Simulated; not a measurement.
# Sb4Mn2, a composed functional: a self-consistent calculation at fixed positions

Program: an electronic-structure code (development build), plane waves with its own PAW datasets. The cell is a known structure type with other elements put in, at an estimated volume. It was generated, and needn't be a real material.

## Input

Lengths are in Å, energies in eV and positions fractional. Keys for the starting density, mixing and convergence are left out.

```yaml
crystal:
  lattice:
    - [-3.272299, 3.272299, 2.858594]
    - [3.272299, -3.272299, 2.858594]
    - [3.272299, 3.272299, -2.858594]
  atoms:
    - { symbol: Sb, position: [0.65156, 0.15156, 0.80312], spin: 0.0 }
    - { symbol: Sb, position: [0.15156, 0.34844, 0.5], spin: 0.0 }
    - { symbol: Sb, position: [0.34844, 0.84844, 0.19688], spin: 0.0 }
    - { symbol: Sb, position: [0.84844, 0.65156, 0.5], spin: 0.0 }
    - { symbol: Mn, position: [0.25, 0.25, 0.0], spin: 4.5 }
    - { symbol: Mn, position: [0.75, 0.75, 0.0], spin: -4.5 }
kpoints:
  mp_grid: { grid: [3, 3, 2], shift: [0, 0, 0] }
magnetization:
  spin_polarized: true
scf:
  occupations: { method: fermi_dirac }
hamiltonian:
  pseudopotentials: { kind: paw }
  xc:
    exchange: hjs_pbesol
    correlation: pbesol
    exx: { coeff: 0.203, omega: 0.168 }
basis:
  ecutwfc: 420
```

## Result

The hybrid ran on the mesh above. Its free energy and density were then corrected to a 4×4×4 mesh, by adding the change that a PBEsol run showed between the two meshes.

- Free energy: -33463.2260 eV per cell, -5577.2043 eV per atom (its zero depends on the PAW datasets)
- Valence electrons: 90
- Spin: collinear
- Total spin moment of the cell: about 0.0 μB

Electrons near each atom are the smooth valence density's integral over a sphere (radii in Å: Sb 1.40, Mn 1.40). The spheres may overlap, only waves up to 11 Å⁻¹ are summed, and the values aren't ionic charges. The spin moments are the program's own, from other spheres that don't overlap.

| Atom | Electrons | Spin moment, μB |
|---|---|---|
| Sb 1 | 13.16 | 0.00 |
| Sb 2 | 13.16 | 0.03 |
| Sb 3 | 13.16 | 0.00 |
| Sb 4 | 13.16 | -0.03 |
| Mn 5 | 14.25 | 3.91 |
| Mn 6 | 14.25 | -3.91 |

Long-wave Fourier components of the smooth valence density, as the integral over the cell of the density times exp(-iG·r), in electrons:

| h k l | d, Å | Re | Im |
|---|---|---|---|
| 0 0 1 | 4.628 | 9.56 | 0.00 |
| 1 -1 0 | 4.628 | 9.57 | 0.00 |
| 1 -1 1 | 3.272 | 9.30 | 0.00 |
| 1 -1 -1 | 3.272 | 9.30 | 0.00 |
| 1 1 -1 | 2.859 | 14.0 | 0.00 |
| 1 0 1 | 2.605 | -24.0 | 0.00 |
| 0 1 -2 | 2.605 | -24.0 | 0.00 |
| 1 0 -2 | 2.605 | 24.0 | 0.00 |
| 2 -1 0 | 2.605 | 24.0 | 0.00 |
| 2 -1 -1 | 2.605 | -24.0 | 0.00 |
| 0 1 1 | 2.605 | 24.0 | 0.00 |
| 1 -2 0 | 2.605 | -24.0 | 0.00 |
| 1 -2 1 | 2.605 | 24.0 | 0.00 |
| 2 0 -1 | 2.432 | -27.7 | 0.00 |

This state isn't known to be the ground state. The atoms' spin moments are those before the correction to the finer mesh.
